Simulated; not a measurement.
# Rh4Sr2, a composed functional: a self-consistent calculation at fixed positions

Program: an electronic-structure code (development build), plane waves with its own PAW datasets. The cell is strained, with displaced atoms. It was generated, and needn't be a real material.

## Input

Lengths are in Å, energies in eV and positions fractional. Keys for the starting density, mixing and convergence are left out.

```yaml
crystal:
  lattice:
    - [0.034283, 3.846732, 4.194721]
    - [3.911025, 0.087645, 4.141358]
    - [3.811093, 3.693438, 0.187577]
  atoms:
    - { symbol: Rh, position: [0.618881, 0.656274, 0.611287] }
    - { symbol: Rh, position: [0.106015, 0.616287, 0.65815] }
    - { symbol: Rh, position: [0.626407, 0.610211, 0.148112] }
    - { symbol: Rh, position: [0.6096, 0.092815, 0.643622] }
    - { symbol: Sr, position: [0.030446, 0.002386, 0.969174] }
    - { symbol: Sr, position: [0.293329, 0.216333, 0.220677] }
kpoints:
  mp_grid: { grid: [4, 4, 4], shift: [0.0, 0.0, 0.0] }
magnetization:
  spin_polarized: false
scf:
  occupations: { method: fermi_dirac }
  lower_state_search: "off"
hamiltonian:
  pseudopotentials: { kind: paw }
  xc: { exchange: { b88: 0.84, pbe: 0.16 }, correlation: pbe }
basis:
  ecutwfc: 420
```

## Result

- Free energy: -32780.5879 eV per cell, -5463.4313 eV per atom (its zero depends on the PAW datasets)
- Energy extrapolated to zero smearing: -32780.4735 eV per cell
- Valence electrons: 88
- k-points at the start of the run: 36
- Spin: not polarised

Electrons near each atom are the smooth valence density's integral over a sphere (radii in Å: Rh 1.40, Sr 1.40). The spheres may overlap, only waves up to 11 Å⁻¹ are summed, and the values aren't ionic charges.

| Atom | Electrons |
|---|---|
| Rh 1 | 16.27 |
| Rh 2 | 16.23 |
| Rh 3 | 16.26 |
| Rh 4 | 16.30 |
| Sr 5 | 8.20 |
| Sr 6 | 8.25 |

Long-wave Fourier components of the smooth valence density, as its integral over the cell times exp(-iG·r), in electrons:

| h k l | d, Å | Re | Im |
|---|---|---|---|
| 1 1 1 | 4.583 | -11.8 | -14.2 |
| 1 0 0 | 4.540 | -14.7 | 11.5 |
| 0 1 0 | 4.454 | -8.73 | 15.0 |
| 0 0 1 | 4.305 | -10.3 | 14.6 |
| 1 1 0 | 4.066 | -7.24 | -1.46 |
| 0 1 1 | 3.842 | -3.41 | -1.11 |
| 1 0 1 | 3.721 | 4.36 | 0.40 |
| 1 2 1 | 2.842 | 9.38 | 0.70 |
| 2 1 1 | 2.834 | 7.96 | 0.04 |
| 1 0 -1 | 2.745 | 7.80 | -6.29 |
| 1 -1 0 | 2.698 | 7.08 | -0.88 |
| 0 1 -1 | 2.664 | 7.73 | -6.20 |
| 1 1 2 | 2.648 | 7.32 | 2.05 |
| 2 2 1 | 2.483 | 17.6 | -13.8 |

This state isn't known to be the ground state.
